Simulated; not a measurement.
# O2PrGd2, r2SCAN with spin-orbit coupling: a self-consistent calculation at fixed positions

Program: an electronic-structure code (development build), plane waves with its own PAW datasets. The cell is a known structure type with other elements put in, then strained and with its atoms displaced. It was generated, and needn't be a real material.

## Input

Lengths are in Å, energies in eV and positions fractional. Keys for the starting density, mixing and convergence are left out.

```yaml
crystal:
  lattice:
    - [0.009564, 3.99108, -0.097798]
    - [3.898878, 0.009564, -0.009237]
    - [1.968829, 2.154991, -6.292241]
  atoms:
    - { symbol: O, position: [0.236916, 0.736013, 0.505859] }
    - { symbol: O, position: [0.732949, 0.289787, 0.51134] }
    - { symbol: Pr, position: [0.041288, 0.97804, 0.996955], spin: 2, spin_axis: [0.28384, 0.31068, -0.90714] }
    - { symbol: Gd, position: [0.31464, 0.332223, 0.35057], spin: 7, spin_axis: [0.28384, 0.31068, -0.90714] }
    - { symbol: Gd, position: [0.620762, 0.684062, 0.659348], spin: 7, spin_axis: [0.28384, 0.31068, -0.90714] }
kpoints:
  mp_grid: { grid: [5, 5, 3], shift: [0.5, 0.5, 0.0] }
magnetization:
  noncollinear: true
  spin_orbit: true
scf:
  occupations: { method: methfessel_paxton, width: 0.29 }
hamiltonian:
  pseudopotentials: { kind: paw_fr }
  xc: r2scan
basis:
  ecutwfc: 500
```

## Result

- Free energy: -26729.8565 eV per cell, -5345.9713 eV per atom (its zero depends on the PAW datasets)
- Energy extrapolated to zero smearing: -26729.8609 eV per cell
- Valence electrons: 61
- k-points at the start of the run: 75
- Spin: spinor wavefunctions
- Total spin moment of the cell: about (5.3, 5.9, -17.1) μB

Electrons near each atom are the smooth valence density's integral over a sphere (radii in Å: O 0.95, Pr 1.40, Gd 1.40). The spheres may overlap, only waves up to 11 Å⁻¹ are summed, and the values aren't ionic charges. The spin moments are the program's own, under a smooth weight round each atom that overlaps its neighbours', so an atom can show some of a neighbour's spin and they needn't add up to the total.

| Atom | Electrons | Spin moment (x, y, z), μB |
|---|---|---|
| O 1 | 5.85 | 0.13, 0.14, -0.41 |
| O 2 | 5.85 | 0.13, 0.14, -0.42 |
| Pr 3 | 10.61 | 0.73, 0.80, -2.33 |
| Gd 4 | 16.04 | 1.94, 2.12, -6.20 |
| Gd 5 | 16.16 | 1.94, 2.12, -6.18 |

Long-wave Fourier components of the smooth valence density, as its integral over the cell times exp(-iG·r), in electrons:

| h k l | d, Å | Re | Im |
|---|---|---|---|
| 0 0 1 | 6.233 | -18.1 | 1.34 |
| 1 0 1 | 3.853 | -1.52 | -3.32 |
| 1 0 0 | 3.745 | -6.93 | -4.72 |
| 0 1 1 | 3.726 | -2.85 | 1.83 |
| 0 1 0 | 3.716 | -5.54 | 1.71 |
| 0 0 2 | 3.116 | 7.79 | -0.30 |
| 1 0 2 | 2.951 | 25.4 | 1.57 |
| 0 1 2 | 2.850 | 23.1 | -0.97 |
| 0 1 -1 | 2.837 | 26.2 | 0.19 |
| 1 0 -1 | 2.809 | 24.3 | 3.17 |
| 1 1 1 | 2.794 | 15.9 | 2.17 |
| 1 -1 0 | 2.781 | 14.9 | 1.43 |
| 1 1 2 | 2.586 | 0.77 | -2.16 |
| 1 -1 1 | 2.570 | 0.21 | -3.37 |

This state isn't known to be the ground state. An open f shell has many self-consistent states, and a run often ends in a higher one.
